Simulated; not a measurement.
# Se8In5, r2SCAN: a self-consistent calculation at fixed positions

Program: an electronic-structure code (development build), plane waves with its own PAW datasets. The cell is a crystal's, with a point defect. It was generated, and needn't be a real material.

## Input

Lengths are in Å, energies in eV and positions fractional. Keys for the starting density, mixing and convergence are left out.

```yaml
crystal:
  lattice:
    - [-4.386425, 4.566476, 4.376731]
    - [4.576424, -4.346013, 4.346267]
    - [4.679038, 4.638626, -4.156268]
  atoms:
    - { symbol: Se, position: [0.184048, 0.145442, 0.175886] }
    - { symbol: Se, position: [0.83586, 0.482578, 0.98049] }
    - { symbol: Se, position: [0.528582, 0.026862, 0.343142] }
    - { symbol: Se, position: [0.99512, 0.843425, 0.45692] }
    - { symbol: Se, position: [0.34546, 0.50146, 0.97565] }
    - { symbol: Se, position: [0.660371, 0.664386, 0.684725] }
    - { symbol: Se, position: [0.01825, 0.344142, 0.505221] }
    - { symbol: Se, position: [0.46607, 0.983674, 0.830452] }
    - { symbol: In, position: [0.249172, 0.6528, 0.379467] }
    - { symbol: In, position: [0.389748, 0.285071, 0.655509] }
    - { symbol: In, position: [0.137707, 0.783693, 0.884463] }
    - { symbol: In, position: [0.612626, 0.39728, 0.192099] }
    - { symbol: In, position: [0.842283, 0.110314, 0.743164] }
kpoints:
  mp_grid: { grid: [3, 3, 3], shift: [0.0, 0.5, 0.0] }
magnetization:
  spin_polarized: false
scf:
  occupations: { method: fermi_dirac }
  lower_state_search: "off"
hamiltonian:
  pseudopotentials: { kind: paw }
  xc: r2scan
total_charge: 1
basis:
  ecutwfc: 500
```

## Result

- Free energy: -71891.1377 eV per cell, -5530.0875 eV per atom (its zero depends on the PAW datasets)
- Energy extrapolated to zero smearing: -71890.9385 eV per cell
- Valence electrons: 192
- k-points at the start of the run: 14
- Spin: not polarised

Electrons near each atom are the smooth valence density's integral over a sphere (radii in Å: Se 1.40, In 1.40). The spheres may overlap, only waves up to 11 Å⁻¹ are summed, and the values aren't ionic charges.

| Atom | Electrons |
|---|---|
| Se 1 | 14.70 |
| Se 2 | 14.84 |
| Se 3 | 14.69 |
| Se 4 | 14.72 |
| Se 5 | 14.83 |
| Se 6 | 14.76 |
| Se 7 | 14.73 |
| Se 8 | 14.85 |
| In 9 | 11.12 |
| In 10 | 11.14 |
| In 11 | 11.14 |
| In 12 | 11.15 |
| In 13 | 11.10 |

Long-wave Fourier components of the smooth valence density, as its integral over the cell times exp(-iG·r), in electrons:

| h k l | d, Å | Re | Im |
|---|---|---|---|
| 0 0 1 | 6.723 | -2.53 | 11.3 |
| 1 0 0 | 6.474 | -5.85 | -12.4 |
| 0 1 0 | 6.467 | -5.63 | -6.01 |
| 1 -1 0 | 6.320 | -5.18 | -12.0 |
| 1 0 -1 | 6.214 | 0.85 | 0.89 |
| 0 1 -1 | 6.176 | -5.70 | -3.85 |
| 1 -1 -1 | 4.618 | 7.52 | -16.6 |
| 1 -1 1 | 4.592 | -12.8 | -10.7 |
| 1 1 -1 | 4.355 | 8.90 | -7.30 |
| 0 1 1 | 3.897 | -26.8 | -4.26 |
| 1 0 1 | 3.891 | -27.9 | -8.82 |
| 1 1 0 | 3.766 | -6.18 | -2.21 |
| 1 0 -2 | 3.722 | 24.4 | -11.6 |
| 0 1 -2 | 3.707 | -4.26 | -9.68 |

This state isn't known to be the ground state.
